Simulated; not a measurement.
# CsAlNb2O8, PBEsol with spin-orbit coupling: a self-consistent calculation at fixed positions

Program: an electronic-structure code (development build), plane waves with its own PAW datasets. The cell is a known structure type with other elements put in, at an estimated volume. It was generated, and needn't be a real material.

## Input

Lengths are in Å, energies in eV and positions fractional. Keys for the starting density, mixing and convergence are left out.

```yaml
crystal:
  lattice:
    - [5.59306, 0.0, 0.0]
    - [-2.79653, 4.843735, 0.0]
    - [0.0, 0.0, 8.097897]
  atoms:
    - { symbol: Cs, position: [0.0, 0.0, 0.0] }
    - { symbol: Al, position: [0.0, 0.0, 0.5] }
    - { symbol: Nb, position: [0.3333, 0.6667, 0.70401] }
    - { symbol: Nb, position: [0.6667, 0.3333, 0.29599] }
    - { symbol: O, position: [0.3333, 0.6667, 0.9182] }
    - { symbol: O, position: [0.6667, 0.3333, 0.0818] }
    - { symbol: O, position: [0.1585, 0.317, 0.6377] }
    - { symbol: O, position: [0.683, 0.8415, 0.6377] }
    - { symbol: O, position: [0.1585, 0.8415, 0.6377] }
    - { symbol: O, position: [0.317, 0.1585, 0.3623] }
    - { symbol: O, position: [0.8415, 0.683, 0.3623] }
    - { symbol: O, position: [0.8415, 0.1585, 0.3623] }
kpoints:
  mp_grid: { grid: [4, 4, 3], shift: [0.0, 0.0, 0.0] }
magnetization:
  noncollinear: true
  spin_orbit: true
scf:
  occupations: { method: fermi_dirac }
hamiltonian:
  pseudopotentials: { kind: paw_fr }
  xc: pbesol
basis:
  ecutwfc: 420
```

## Result

- Free energy: -19599.2579 eV per cell, -1633.2715 eV per atom (its zero depends on the PAW datasets)
- Energy extrapolated to zero smearing: -19599.0629 eV per cell
- Valence electrons: 86
- k-points at the start of the run: 17
- Spin: spinor wavefunctions, with every site's spin moment under 0.01 μB

Electrons near each atom are the smooth valence density's integral over a sphere (radii in Å: Cs 1.40, Al 1.40, Nb 1.40, O 0.95). The spheres may overlap, only waves up to 11 Å⁻¹ are summed, and the values aren't ionic charges.

| Atom | Electrons |
|---|---|
| Cs 1 | 6.68 |
| Al 2 | 3.76 |
| Nb 3 | 13.48 |
| Nb 4 | 13.48 |
| O 5 | 5.69 |
| O 6 | 5.69 |
| O 7 | 5.77 |
| O 8 | 5.77 |
| O 9 | 5.77 |
| O 10 | 5.77 |
| O 11 | 5.77 |
| O 12 | 5.77 |

Long-wave Fourier components of the smooth valence density, as its integral over the cell times exp(-iG·r), in electrons:

| h k l | d, Å | Re | Im |
|---|---|---|---|
| 0 0 1 | 8.098 | -13.8 | 0.00 |
| 1 0 0 | 4.844 | -0.53 | 0.00 |
| 0 1 0 | 4.844 | -0.53 | 0.00 |
| 1 -1 0 | 4.844 | -0.54 | 0.00 |
| 0 1 1 | 4.157 | -28.0 | 0.00 |
| 0 1 -1 | 4.157 | 22.3 | 0.00 |
| 1 0 1 | 4.157 | 22.3 | 0.00 |
| 1 0 -1 | 4.157 | -28.0 | 0.00 |
| 1 -1 1 | 4.157 | -28.0 | 0.00 |
| 1 -1 -1 | 4.157 | 22.3 | 0.00 |
| 0 0 2 | 4.049 | -8.18 | 0.00 |
| 0 1 2 | 3.107 | 12.9 | 0.00 |
| 0 1 -2 | 3.107 | -0.61 | 0.00 |
| 1 0 2 | 3.107 | -0.61 | 0.00 |

A later search on this cell and these settings reached a lower state, so the state above isn't the ground state.
